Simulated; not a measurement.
# GeCl5, r2SCAN: a self-consistent calculation at fixed positions

Program: an electronic-structure code (development build), plane waves with its own PAW datasets. The system is an isolated atom, molecule or cluster in a periodic box.

## Input

Lengths are in Å, energies in eV and positions fractional. Keys for the starting density, mixing and convergence are left out.

```yaml
crystal:
  lattice:
    - [13.446849, 0.0, 0.0]
    - [0.0, 13.446849, 0.0]
    - [0.0, 0.0, 13.446849]
  atoms:
    - { symbol: Ge, position: [0.5, 0.5, 0.5], spin: 0.1667 }
    - { symbol: Cl, position: [0.651323728, 0.5, 0.5], spin: 0.1667 }
    - { symbol: Cl, position: [0.424338136, 0.631050192, 0.5], spin: 0.1667 }
    - { symbol: Cl, position: [0.424338136, 0.368949808, 0.5], spin: 0.1667 }
    - { symbol: Cl, position: [0.5, 0.5, 0.651323728], spin: 0.1667 }
    - { symbol: Cl, position: [0.5, 0.5, 0.348676272], spin: 0.1667 }
kpoints:
  mp_grid: { grid: [1, 1, 1], shift: [0.0, 0.0, 0.0] }
magnetization:
  spin_polarized: true
scf:
  occupations: { method: fermi_dirac, width: 0.0992 }
hamiltonian:
  pseudopotentials: { kind: paw }
  xc: r2scan
basis:
  ecutwfc: 500
```

## Result

- Free energy: -9722.5445 eV per cell, -1620.4241 eV per atom (its zero depends on the PAW datasets)
- Energy extrapolated to zero smearing: -9722.4691 eV per cell
- Valence electrons: 49
- k-points at the start of the run: 1
- Spin: collinear
- Total spin moment of the cell: about 0.9 μB

Electrons near each atom are the smooth valence density's integral over a sphere (radii in Å: Ge 1.40, Cl 1.28). The spheres may overlap, only waves up to 11 Å⁻¹ are summed, and the values aren't ionic charges. The spin moments are the program's own, from other spheres that don't overlap.

| Atom | Electrons | Spin moment, μB |
|---|---|---|
| Ge 1 | 14.69 | -0.01 |
| Cl 2 | 6.33 | 0.10 |
| Cl 3 | 6.33 | 0.10 |
| Cl 4 | 6.33 | 0.10 |
| Cl 5 | 6.34 | 0.15 |
| Cl 6 | 6.34 | 0.15 |

Long-wave Fourier components of the smooth valence density, as its integral over the cell times exp(-iG·r), in electrons:

| h k l | d, Å | Re | Im |
|---|---|---|---|
| 0 0 1 | 13.447 | -41.7 | 0.00 |
| 0 1 0 | 13.447 | -43.1 | 0.00 |
| 1 0 0 | 13.447 | -43.1 | -0.68 |
| 0 1 1 | 9.508 | 36.2 | 0.00 |
| 0 1 -1 | 9.508 | 36.2 | 0.00 |
| 1 0 1 | 9.508 | 36.2 | 0.66 |
| 1 0 -1 | 9.508 | 36.2 | 0.66 |
| 1 1 0 | 9.508 | 38.0 | -1.24 |
| 1 -1 0 | 9.508 | 38.0 | -1.24 |
| 1 1 1 | 7.763 | -31.5 | 1.19 |
| 1 1 -1 | 7.763 | -31.5 | 1.19 |
| 1 -1 1 | 7.763 | -31.5 | 1.19 |
| 1 -1 -1 | 7.763 | -31.5 | 1.19 |
| 0 0 2 | 6.723 | 26.8 | 0.00 |

This state isn't known to be the ground state.
